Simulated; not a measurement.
# Mn2Cs2C6N6, r2SCAN: a self-consistent calculation at fixed positions

Program: an electronic-structure code (development build), plane waves with its own PAW datasets. The cell is strained, with displaced atoms. It was generated, and needn't be a real material.

## Input

Lengths are in Å, energies in eV and positions fractional. Keys for the starting density, mixing and convergence are left out.

```yaml
crystal:
  lattice:
    - [-0.03611, 5.53041, 5.173923]
    - [5.490443, -0.060414, 5.198226]
    - [5.481884, 5.546155, -0.051855]
  atoms:
    - { symbol: Mn, position: [0.98548, 0.976324, 0.010945] }
    - { symbol: Mn, position: [0.497514, 0.521846, 0.480425] }
    - { symbol: Cs, position: [0.254861, 0.247185, 0.24272] }
    - { symbol: Cs, position: [0.749612, 0.753497, 0.732766] }
    - { symbol: C, position: [0.675416, 0.315581, 0.312049] }
    - { symbol: C, position: [0.32217, 0.683847, 0.299859] }
    - { symbol: C, position: [0.323159, 0.676368, 0.673471] }
    - { symbol: C, position: [0.697399, 0.312979, 0.671732] }
    - { symbol: C, position: [0.338023, 0.337444, 0.643796] }
    - { symbol: C, position: [0.683707, 0.67146, 0.349318] }
    - { symbol: "N", position: [0.780011, 0.199612, 0.225154] }
    - { symbol: "N", position: [0.194633, 0.79968, 0.217446] }
    - { symbol: "N", position: [0.194557, 0.809445, 0.774067] }
    - { symbol: "N", position: [0.79266, 0.185696, 0.785008] }
    - { symbol: "N", position: [0.216321, 0.190812, 0.782378] }
    - { symbol: "N", position: [0.809198, 0.802903, 0.188311] }
kpoints:
  mp_grid: { grid: [3, 3, 3], shift: [0.0, 0.5, 0.0] }
magnetization:
  spin_polarized: false
scf:
  occupations: { method: fermi_dirac }
  lower_state_search: "off"
hamiltonian:
  pseudopotentials: { kind: paw }
  xc: r2scan
basis:
  ecutwfc: 500
```

## Result

- Free energy: -22994.7095 eV per cell, -1437.1693 eV per atom (its zero depends on the PAW datasets)
- Energy extrapolated to zero smearing: -22994.5738 eV per cell
- Valence electrons: 102
- k-points at the start of the run: 14
- Spin: not polarised

Electrons near each atom are the smooth valence density's integral over a sphere (radii in Å: Mn 1.40, Cs 1.40, C 1.06, N 1.02). The spheres may overlap, only waves up to 11 Å⁻¹ are summed, and the values aren't ionic charges.

| Atom | Electrons |
|---|---|
| Mn 1 | 14.33 |
| Mn 2 | 16.11 |
| Cs 3 | 6.66 |
| Cs 4 | 6.66 |
| C 5 | 4.75 |
| C 6 | 4.53 |
| C 7 | 4.16 |
| C 8 | 4.48 |
| C 9 | 3.96 |
| C 10 | 4.09 |
| N 11 | 5.42 |
| N 12 | 5.27 |
| N 13 | 5.03 |
| N 14 | 5.28 |
| N 15 | 4.82 |
| N 16 | 5.04 |

Long-wave Fourier components of the smooth valence density, as its integral over the cell times exp(-iG·r), in electrons:

| h k l | d, Å | Re | Im |
|---|---|---|---|
| 0 1 0 | 6.295 | 0.47 | 3.99 |
| 0 0 1 | 6.285 | -4.35 | -2.85 |
| 1 0 0 | 6.257 | -1.58 | 1.42 |
| 1 1 1 | 6.203 | -1.15 | 2.45 |
| 1 0 1 | 5.568 | 32.8 | 1.88 |
| 0 1 1 | 5.504 | 33.0 | 1.82 |
| 1 1 0 | 5.212 | 34.0 | 3.46 |
| 1 -1 0 | 3.930 | 25.9 | -0.32 |
| 1 1 2 | 3.898 | 23.1 | 2.76 |
| 0 1 -1 | 3.832 | 26.0 | -1.09 |
| 1 0 -1 | 3.794 | 25.8 | 0.24 |
| 2 1 1 | 3.778 | 24.1 | 5.14 |
| 1 2 1 | 3.775 | 24.8 | 3.27 |
| 1 -1 1 | 3.352 | -0.99 | -3.93 |

This state isn't known to be the ground state.
